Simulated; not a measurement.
# Os4Si4Sm2, PBE: a self-consistent calculation at fixed positions

Program: an electronic-structure code (development build), plane waves with its own PAW datasets. The cell is strained, with displaced atoms. It was generated, and needn't be a real material.

## Input

Lengths are in Å, energies in eV and positions fractional. Keys for the starting density, mixing and convergence are left out.

```yaml
crystal:
  lattice:
    - [-2.125836, 2.196651, 4.963306]
    - [4.237509, -0.038, 0.01008]
    - [2.049836, 6.354938, -4.896068]
  atoms:
    - { symbol: Os, position: [0.154254, 0.254409, 0.636069] }
    - { symbol: Os, position: [0.623611, 0.283635, 0.091936] }
    - { symbol: Os, position: [0.343448, 0.780275, 0.83729] }
    - { symbol: Os, position: [0.888166, 0.75528, 0.38697] }
    - { symbol: Si, position: [0.050577, 0.328025, 0.322097] }
    - { symbol: Si, position: [0.558983, 0.379444, 0.807786] }
    - { symbol: Si, position: [0.419245, 0.634883, 0.205211] }
    - { symbol: Si, position: [0.973991, 0.607979, 0.684415] }
    - { symbol: Sm, position: [0.001954, 0.98912, 0.981717] }
    - { symbol: Sm, position: [0.505879, 0.014469, 0.511889] }
kpoints:
  mp_grid: { grid: [4, 5, 3], shift: [0.0, 0.0, 0.0] }
magnetization:
  spin_polarized: true
scf:
  occupations: { method: fermi_dirac }
hamiltonian:
  pseudopotentials: { kind: paw }
  xc: pbe
basis:
  ecutwfc: 420
```

## Result

- Free energy: -64573.4321 eV per cell, -6457.3432 eV per atom (its zero depends on the PAW datasets)
- Energy extrapolated to zero smearing: -64573.1301 eV per cell
- Valence electrons: 112
- k-points at the start of the run: 31
- Spin: collinear
- Total spin moment of the cell: about 11.2 μB

Electrons near each atom are the smooth valence density's integral over a sphere (radii in Å: Os 1.40, Si 1.40, Sm 1.40). The spheres may overlap, only waves up to 11 Å⁻¹ are summed, and the values aren't ionic charges. The spin moments are the program's own, from other spheres that don't overlap.

| Atom | Electrons | Spin moment, μB |
|---|---|---|
| Os 1 | 15.26 | -0.06 |
| Os 2 | 14.86 | -0.05 |
| Os 3 | 15.25 | -0.07 |
| Os 4 | 15.01 | -0.04 |
| Si 5 | 3.94 | 0.00 |
| Si 6 | 4.28 | 0.00 |
| Si 7 | 3.40 | 0.01 |
| Si 8 | 4.60 | 0.00 |
| Sm 9 | 13.74 | 5.47 |
| Sm 10 | 13.77 | 5.45 |

Long-wave Fourier components of the smooth valence density, as the integral over the cell of the density times exp(-iG·r), in electrons:

| h k l | d, Å | Re | Im |
|---|---|---|---|
| 0 0 1 | 7.804 | -1.55 | 8.70 |
| 1 0 0 | 5.266 | 1.19 | -4.52 |
| 1 0 -1 | 4.951 | -27.0 | 3.66 |
| 1 0 1 | 3.948 | 20.1 | 0.64 |
| 0 1 0 | 3.902 | 16.3 | -0.55 |
| 0 0 2 | 3.902 | 15.3 | 0.90 |
| 1 -1 -1 | 3.888 | 13.1 | -0.64 |
| 1 -1 0 | 3.756 | -0.15 | -7.71 |
| 0 1 1 | 3.711 | -0.47 | 1.17 |
| 1 0 -2 | 3.572 | 1.04 | 2.65 |
| 0 1 -1 | 3.305 | -1.08 | -6.11 |
| 1 -1 -2 | 3.257 | 0.05 | -8.25 |
| 1 -1 1 | 3.037 | -12.0 | -6.58 |
| 0 1 2 | 2.983 | -14.5 | -0.64 |

This state isn't known to be the ground state. An open f shell has many self-consistent states, and a run often ends in a higher one.
